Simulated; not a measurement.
# F12Mo2Na2, PBE: a self-consistent calculation at fixed positions

Program: an electronic-structure code (development build), plane waves with its own PAW datasets. The cell is strained, with displaced atoms. It was generated, and needn't be a real material.

## Input

Lengths are in Å, energies in eV and positions fractional. Keys for the starting density, mixing and convergence are left out.

```yaml
crystal:
  lattice:
    - [-3.949883, 0.073495, 3.936111]
    - [4.168921, 0.06509, 4.15515]
    - [-0.008405, 8.117408, 0.138585]
  atoms:
    - { symbol: F, position: [0.296161, 0.708589, 0.50472] }
    - { symbol: F, position: [0.78933, 0.222896, 0.00582] }
    - { symbol: F, position: [0.004894, 0.007721, 0.21786] }
    - { symbol: F, position: [0.504623, 0.491495, 0.711237] }
    - { symbol: F, position: [0.208376, 0.788438, 0.00198] }
    - { symbol: F, position: [0.706713, 0.292528, 0.505317] }
    - { symbol: F, position: [0.002459, 0.00158, 0.79018] }
    - { symbol: F, position: [0.501293, 0.501459, 0.286023] }
    - { symbol: F, position: [0.207082, 0.216609, 0.007406] }
    - { symbol: F, position: [0.709733, 0.707855, 0.505886] }
    - { symbol: F, position: [0.292569, 0.286471, 0.510694] }
    - { symbol: F, position: [0.78878, 0.770881, 0.003261] }
    - { symbol: Mo, position: [0.997977, 0.99122, 0.006769] }
    - { symbol: Mo, position: [0.499878, 0.494283, 0.509005] }
    - { symbol: Na, position: [0.993917, 0.99872, 0.500674] }
    - { symbol: Na, position: [0.500608, 0.500881, 0.005188] }
kpoints:
  mp_grid: { grid: [3, 3, 3], shift: [0.0, 0.0, 0.5] }
magnetization:
  spin_polarized: false
scf:
  occupations: { method: fermi_dirac }
  lower_state_search: "off"
hamiltonian:
  pseudopotentials: { kind: paw }
  xc: pbe
basis:
  ecutwfc: 420
```

## Result

- Free energy: -22585.7915 eV per cell, -1411.6120 eV per atom (its zero depends on the PAW datasets)
- Energy extrapolated to zero smearing: -22585.5469 eV per cell
- Valence electrons: 130
- k-points at the start of the run: 14
- Spin: not polarised

Electrons near each atom are the smooth valence density's integral over a sphere (radii in Å: F 0.96, Mo 1.40, Na 1.40). The spheres may overlap, only waves up to 11 Å⁻¹ are summed, and the values aren't ionic charges.

| Atom | Electrons |
|---|---|
| F 1 | 6.90 |
| F 2 | 6.82 |
| F 3 | 6.88 |
| F 4 | 6.97 |
| F 5 | 6.92 |
| F 6 | 6.95 |
| F 7 | 6.85 |
| F 8 | 6.82 |
| F 9 | 6.85 |
| F 10 | 6.90 |
| F 11 | 6.93 |
| F 12 | 6.86 |
| Mo 13 | 16.18 |
| Mo 14 | 17.23 |
| Na 15 | 8.29 |
| Na 16 | 8.34 |

Long-wave Fourier components of the smooth valence density, as the integral over the cell of the density times exp(-iG·r), in electrons:

| h k l | d, Å | Re | Im |
|---|---|---|---|
| 0 0 1 | 8.114 | 0.02 | 0.12 |
| 0 1 0 | 5.885 | -1.74 | -0.46 |
| 1 0 0 | 5.575 | -0.37 | 0.57 |
| 0 1 1 | 4.816 | 22.7 | -0.25 |
| 0 1 -1 | 4.714 | 22.3 | 1.89 |
| 1 0 1 | 4.652 | 24.3 | -1.35 |
| 1 0 -1 | 4.540 | 24.1 | 0.93 |
| 0 0 2 | 4.057 | 60.6 | -5.52 |
| 1 -1 0 | 4.055 | 61.4 | -1.97 |
| 1 1 0 | 4.039 | 60.8 | -0.57 |
| 1 1 1 | 3.667 | -1.28 | -1.20 |
| 1 -1 1 | 3.632 | 0.09 | -0.73 |
| 1 -1 -1 | 3.622 | -1.31 | -0.61 |
| 1 1 -1 | 3.568 | 0.17 | -0.61 |

This state isn't known to be the ground state.
